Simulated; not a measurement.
# Sr2TiO4, r2SCAN +U: a self-consistent calculation at fixed positions

Program: an electronic-structure code (development build), plane waves with its own PAW datasets. The cell is a known structure type with other elements put in, at an estimated volume. It was generated, and needn't be a real material.

## Input

Lengths are in Å, energies in eV and positions fractional. Keys for the starting density, mixing and convergence are left out.

```yaml
crystal:
  lattice:
    - [0.0, 3.900985, 0.0]
    - [3.900985, 0.0, 0.0]
    - [1.950492, 1.950492, -6.400195]
  atoms:
    - { symbol: Sr, position: [0.3538, 0.3538, 0.2924] }
    - { symbol: Sr, position: [0.6462, 0.6462, 0.7076] }
    - { symbol: Ti, position: [0.0, 0.0, 0.0] }
    - { symbol: O, position: [0.5, 0.0, 0.0] }
    - { symbol: O, position: [0.0, 0.5, 0.0] }
    - { symbol: O, position: [0.163, 0.163, 0.674] }
    - { symbol: O, position: [0.837, 0.837, 0.326] }
kpoints:
  mp_grid: { grid: [5, 5, 3], shift: [0.5, 0.5, 0.0] }
magnetization:
  spin_polarized: true
scf:
  occupations: { method: cold, width: 0.1132 }
hamiltonian:
  pseudopotentials: { kind: paw }
  xc: r2scan
  hubbard:
    projectors: all-electron-ortho-atomic
    sites: [{ species: Ti, l: d, u: 4.76, j: 0.65 }]
    double_counting: amf
basis:
  ecutwfc: 500
```

## Result

- Free energy: -11901.9272 eV per cell, -1700.2753 eV per atom (its zero depends on the PAW datasets)
- Energy extrapolated to zero smearing: -11901.9272 eV per cell
- Valence electrons: 56
- k-points at the start of the run: 24
- Spin: collinear, with every site's spin moment under 0.01 μB

Electrons near each atom are the smooth valence density's integral over a sphere (radii in Å: Sr 1.40, Ti 1.40, O 0.95). The spheres may overlap, only waves up to 11 Å⁻¹ are summed, and the values aren't ionic charges.

| Atom | Electrons |
|---|---|
| Sr 1 | 8.08 |
| Sr 2 | 8.08 |
| Ti 3 | 11.76 |
| O 4 | 5.79 |
| O 5 | 5.79 |
| O 6 | 5.66 |
| O 7 | 5.66 |

Eigenvalues of the Hubbard occupation matrices (spin up; spin down):

- Ti 3 3d: 0.18 0.18 0.18 0.30 0.31; 0.18 0.18 0.18 0.30 0.31

Long-wave Fourier components of the smooth valence density, as its integral over the cell times exp(-iG·r), in electrons:

| h k l | d, Å | Re | Im |
|---|---|---|---|
| 0 0 1 | 6.400 | 12.3 | 0.00 |
| 0 1 1 | 3.732 | 6.52 | 0.00 |
| 1 0 1 | 3.732 | 6.52 | 0.00 |
| 0 1 0 | 3.732 | 6.52 | 0.00 |
| 1 0 0 | 3.732 | 6.52 | 0.00 |
| 0 0 2 | 3.200 | 2.73 | 0.00 |
| 0 1 2 | 2.879 | 6.18 | 0.00 |
| 0 1 -1 | 2.879 | 6.18 | 0.00 |
| 1 0 2 | 2.879 | 6.18 | 0.00 |
| 1 0 -1 | 2.879 | 6.18 | 0.00 |
| 1 1 1 | 2.758 | 15.1 | 0.00 |
| 1 -1 0 | 2.758 | 15.1 | 0.00 |
| 1 1 0 | 2.533 | -7.53 | 0.00 |
| 1 1 2 | 2.533 | -7.53 | 0.00 |

This state isn't known to be the ground state.
